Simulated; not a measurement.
# Cl2N2Ti2, LDA: a self-consistent calculation at fixed positions

Program: an electronic-structure code (development build), plane waves with its own PAW datasets. The cell is strained, with displaced atoms. It was generated, and needn't be a real material.

## Input

Lengths are in Å, energies in eV and positions fractional. Keys for the starting density, mixing and convergence are left out.

```yaml
crystal:
  lattice:
    - [3.896004, -0.104799, -0.057275]
    - [-0.086724, 3.226891, 0.06265]
    - [-0.113517, 0.150049, 7.79722]
  atoms:
    - { symbol: Cl, position: [0.005724, 0.983228, 0.330439] }
    - { symbol: Cl, position: [0.506465, 0.499708, 0.675318] }
    - { symbol: "N", position: [0.008696, 0.004586, 0.955206] }
    - { symbol: "N", position: [0.501208, 0.496844, 0.046512] }
    - { symbol: Ti, position: [0.999167, 0.513465, 0.095131], spin: 1, spin_axis: [0.39786, -0.37279, 0.83829] }
    - { symbol: Ti, position: [0.501358, 0.001976, 0.90066], spin: 1, spin_axis: [0.88168, 0.19976, -0.42748] }
kpoints:
  mp_grid: { grid: [5, 6, 3], shift: [0.0, 0.5, 0.0] }
magnetization:
  noncollinear: true
  spin_orbit: false
scf:
  occupations: { method: fermi_dirac, width: 0.1476 }
hamiltonian:
  pseudopotentials: { kind: paw }
  xc: lda
basis:
  ecutwfc: 420
```

## Result

- Free energy: -7746.2438 eV per cell, -1291.0406 eV per atom (its zero depends on the PAW datasets)
- Energy extrapolated to zero smearing: -7746.2420 eV per cell
- Valence electrons: 48
- k-points at the start of the run: 45
- Spin: spinor wavefunctions, with every site's spin moment under 0.01 μB

Electrons near each atom are the smooth valence density's integral over a sphere (radii in Å: Cl 1.28, N 1.02, Ti 1.40). The spheres may overlap, only waves up to 11 Å⁻¹ are summed, and the values aren't ionic charges.

| Atom | Electrons |
|---|---|
| Cl 1 | 6.21 |
| Cl 2 | 6.24 |
| N 3 | 5.05 |
| N 4 | 5.03 |
| Ti 5 | 11.87 |
| Ti 6 | 11.82 |

Long-wave Fourier components of the smooth valence density, as its integral over the cell times exp(-iG·r), in electrons:

| h k l | d, Å | Re | Im |
|---|---|---|---|
| 0 0 1 | 7.791 | 21.0 | 0.27 |
| 0 0 2 | 3.895 | 7.47 | 0.29 |
| 1 0 0 | 3.891 | 0.00 | -0.03 |
| 1 0 -1 | 3.520 | 0.23 | 14.4 |
| 1 0 1 | 3.443 | -0.23 | -14.3 |
| 0 1 0 | 3.222 | 0.01 | 0.78 |
| 0 1 1 | 3.017 | 0.57 | 4.07 |
| 0 1 -1 | 2.938 | -0.91 | -3.85 |
| 1 0 -2 | 2.792 | 0.29 | 4.12 |
| 1 0 2 | 2.715 | 0.82 | -4.37 |
| 0 0 3 | 2.597 | 6.20 | -0.49 |
| 1 -1 0 | 2.549 | -1.28 | -1.25 |
| 0 1 2 | 2.530 | 0.24 | 19.1 |
| 1 -1 -1 | 2.457 | -6.18 | -0.31 |

This state isn't known to be the ground state.
